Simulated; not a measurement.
# Pb2Ti2O6, r2SCAN +U: a self-consistent calculation at fixed positions

Program: an electronic-structure code (development build), plane waves with its own PAW datasets. The cell matches entry 2107525 of the Crystallography Open Database, at 1.004 times its volume per atom.

## Input

Lengths are in Å, energies in eV and positions fractional. Keys for the starting density, mixing and convergence are left out.

```yaml
crystal:
  lattice:
    - [3.93963568, 3.93963568, 0.0]
    - [0.0, 3.93963568, 4.07423163]
    - [3.93963568, 0.0, 4.07423163]
  atoms:
    - { symbol: Pb, position: [0.0, 0.0, 0.0] }
    - { symbol: Pb, position: [0.5, 0.5, 0.5] }
    - { symbol: Ti, position: [0.2358, 0.2642, 0.2642] }
    - { symbol: Ti, position: [0.7358, 0.7642, 0.7642] }
    - { symbol: O, position: [0.458, 0.042, 0.042] }
    - { symbol: O, position: [0.958, 0.542, 0.542] }
    - { symbol: O, position: [0.459, 0.541, 0.041] }
    - { symbol: O, position: [0.959, 0.041, 0.541] }
    - { symbol: O, position: [0.459, 0.041, 0.541] }
    - { symbol: O, position: [0.959, 0.541, 0.041] }
kpoints:
  mp_grid: { grid: [4, 4, 4], shift: [0.0, 0.5, 0.5] }
magnetization:
  spin_polarized: true
scf:
  occupations: { method: fermi_dirac, width: 0.0545 }
hamiltonian:
  pseudopotentials: { kind: paw }
  xc: r2scan
  hubbard:
    projectors: all-electron-ortho-atomic
    sites: [{ species: Ti, l: d, u_eff: 3.31 }]
basis:
  ecutwfc: 500
```

## Result

- Free energy: -32266.1442 eV per cell, -3226.6144 eV per atom (its zero depends on the PAW datasets)
- Energy extrapolated to zero smearing: -32266.1442 eV per cell
- Valence electrons: 88
- k-points at the start of the run: 11
- Spin: collinear, with every site's spin moment under 0.01 μB

Electrons near each atom are the smooth valence density's integral over a sphere (radii in Å: Pb 1.40, Ti 1.40, O 0.95). The spheres may overlap, only waves up to 11 Å⁻¹ are summed, and the values aren't ionic charges.

| Atom | Electrons |
|---|---|
| Pb 1 | 11.78 |
| Pb 2 | 11.78 |
| Ti 3 | 11.79 |
| Ti 4 | 11.79 |
| O 5 | 5.74 |
| O 6 | 5.74 |
| O 7 | 5.75 |
| O 8 | 5.75 |
| O 9 | 5.75 |
| O 10 | 5.75 |

Long-wave Fourier components of the smooth valence density, as its integral over the cell times exp(-iG·r), in electrons:

| h k l | d, Å | Re | Im |
|---|---|---|---|
| 0 1 1 | 4.074 | -7.07 | 7.96 |
| 1 0 1 | 3.940 | -8.57 | 0.00 |
| 1 1 0 | 3.940 | -8.57 | 0.00 |
| 1 2 1 | 2.832 | 19.8 | 2.00 |
| 1 -1 0 | 2.832 | 19.8 | -2.00 |
| 1 0 -1 | 2.832 | 19.8 | -2.00 |
| 1 1 2 | 2.832 | 19.8 | 2.00 |
| 0 1 -1 | 2.786 | 18.4 | 0.00 |
| 2 1 1 | 2.786 | 18.4 | 0.00 |
| 0 2 0 | 2.300 | 18.8 | -8.96 |
| 2 2 2 | 2.300 | 18.8 | -8.96 |
| 0 0 2 | 2.300 | 18.8 | -8.96 |
| 2 0 0 | 2.300 | 18.8 | 8.96 |
| 0 2 2 | 2.037 | 27.4 | -19.7 |

This state isn't known to be the ground state.
